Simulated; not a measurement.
# S4H3, PBE: a self-consistent calculation at fixed positions

Program: an electronic-structure code (development build), plane waves with its own PAW datasets. The cell is disordered. It was generated, and needn't be a real material.

## Input

Lengths are in Å, energies in eV and positions fractional. Keys for the starting density, mixing and convergence are left out.

```yaml
crystal:
  lattice:
    - [4.208201, 0.375497, -0.204246]
    - [-0.105057, 4.480784, -0.793584]
    - [-0.601136, 0.082484, 4.788126]
  atoms:
    - { symbol: S, position: [0.308195, 0.462209, 0.263871] }
    - { symbol: S, position: [0.289582, 0.789133, 0.828189] }
    - { symbol: S, position: [0.875919, 0.360852, 0.608463] }
    - { symbol: S, position: [0.803376, 0.105496, 0.062078] }
    - { symbol: H, position: [0.555486, 0.845944, 0.497529] }
    - { symbol: H, position: [0.39653, 0.322227, 0.692209] }
    - { symbol: H, position: [0.255002, 0.968926, 0.299095] }
kpoints:
  mp_grid: { grid: [4, 4, 4], shift: [0.5, 0.5, 0.0] }
magnetization:
  spin_polarized: false
scf:
  occupations: { method: fermi_dirac }
  lower_state_search: "off"
hamiltonian:
  pseudopotentials: { kind: paw }
  xc: pbe
basis:
  ecutwfc: 420
```

## Result

- Free energy: -3647.5669 eV per cell, -521.0810 eV per atom (its zero depends on the PAW datasets)
- Energy extrapolated to zero smearing: -3647.5060 eV per cell
- Valence electrons: 27
- k-points at the start of the run: 32
- Spin: not polarised

Electrons near each atom are the smooth valence density's integral over a sphere (radii in Å: S 1.32, H 0.66). The spheres may overlap, only waves up to 11 Å⁻¹ are summed, and the values aren't ionic charges.

| Atom | Electrons |
|---|---|
| S 1 | 4.96 |
| S 2 | 4.96 |
| S 3 | 4.97 |
| S 4 | 4.95 |
| H 5 | 0.47 |
| H 6 | 0.46 |
| H 7 | 0.46 |

Long-wave Fourier components of the smooth valence density, as its integral over the cell times exp(-iG·r), in electrons:

| h k l | d, Å | Re | Im |
|---|---|---|---|
| 0 0 1 | 4.707 | 0.91 | 0.55 |
| 0 1 0 | 4.493 | -1.50 | -2.50 |
| 1 0 0 | 4.163 | 0.36 | -1.91 |
| 0 1 -1 | 3.511 | 5.99 | 0.62 |
| 1 0 -1 | 3.403 | 0.50 | -0.99 |
| 1 1 0 | 3.130 | 4.69 | -0.24 |
| 0 1 1 | 3.040 | 1.65 | 1.40 |
| 1 -1 0 | 2.983 | -4.07 | 4.34 |
| 1 1 -1 | 2.921 | -1.20 | 1.85 |
| 1 0 1 | 2.895 | -0.68 | 0.70 |
| 1 -1 -1 | 2.543 | -1.79 | 3.96 |
| 1 -1 1 | 2.497 | 1.59 | -1.79 |
| 1 1 1 | 2.375 | 4.53 | 2.10 |
| 0 0 2 | 2.353 | -1.11 | -1.01 |

This state isn't known to be the ground state.
